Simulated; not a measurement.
# S2Nb, PBE: a self-consistent calculation at fixed positions

Program: an electronic-structure code (development build), plane waves with its own PAW datasets. The cell is a known structure type with other elements put in, then strained and with its atoms displaced. It was generated, and needn't be a real material.

## Input

Lengths are in Å, energies in eV and positions fractional. Keys for the starting density, mixing and convergence are left out.

```yaml
crystal:
  lattice:
    - [0.789098, -3.253409, 0.052494]
    - [0.916311, -1.427626, -2.894958]
    - [6.655806, 0.224961, -0.149425]
  atoms:
    - { symbol: S, position: [0.701124, 0.721464, 0.7628] }
    - { symbol: S, position: [0.191789, 0.298995, 0.262475] }
    - { symbol: Nb, position: [0.034264, 0.952892, 0.028678] }
kpoints:
  mp_grid: { grid: [6, 6, 3], shift: [0.5, 0.0, 0.5] }
magnetization:
  spin_polarized: false
scf:
  occupations: { method: fermi_dirac }
  lower_state_search: "off"
hamiltonian:
  pseudopotentials: { kind: paw }
  xc: pbe
basis:
  ecutwfc: 420
```

## Result

- Free energy: -6358.8309 eV per cell, -2119.6103 eV per atom (its zero depends on the PAW datasets)
- Energy extrapolated to zero smearing: -6358.8045 eV per cell
- Valence electrons: 25
- k-points at the start of the run: 54
- Spin: not polarised

Electrons near each atom are the smooth valence density's integral over a sphere (radii in Å: S 1.32, Nb 1.40). The spheres may overlap, only waves up to 11 Å⁻¹ are summed, and the values aren't ionic charges.

| Atom | Electrons |
|---|---|
| S 1 | 5.28 |
| S 2 | 5.52 |
| Nb 3 | 11.46 |

Long-wave Fourier components of the smooth valence density, as the integral over the cell of the density times exp(-iG·r), in electrons:

| h k l | d, Å | Re | Im |
|---|---|---|---|
| 0 0 1 | 6.375 | 10.8 | -1.94 |
| 0 0 2 | 3.188 | 1.01 | -1.64 |
| 1 0 0 | 2.954 | 6.63 | -1.43 |
| 0 1 0 | 2.904 | 4.97 | 2.01 |
| 0 1 1 | 2.884 | 1.70 | 1.48 |
| 1 1 1 | 2.833 | 7.24 | -0.43 |
| 1 0 1 | 2.773 | 1.30 | -3.57 |
| 1 1 0 | 2.752 | 1.90 | -0.67 |
| 1 0 -1 | 2.596 | 9.23 | 1.39 |
| 0 1 -1 | 2.454 | 7.79 | 2.42 |
| 1 1 2 | 2.452 | 8.30 | -1.06 |
| 0 1 2 | 2.417 | 5.78 | -0.42 |
| 1 1 -1 | 2.302 | 3.91 | 0.96 |
| 1 0 2 | 2.266 | 3.64 | -2.56 |

This state isn't known to be the ground state.
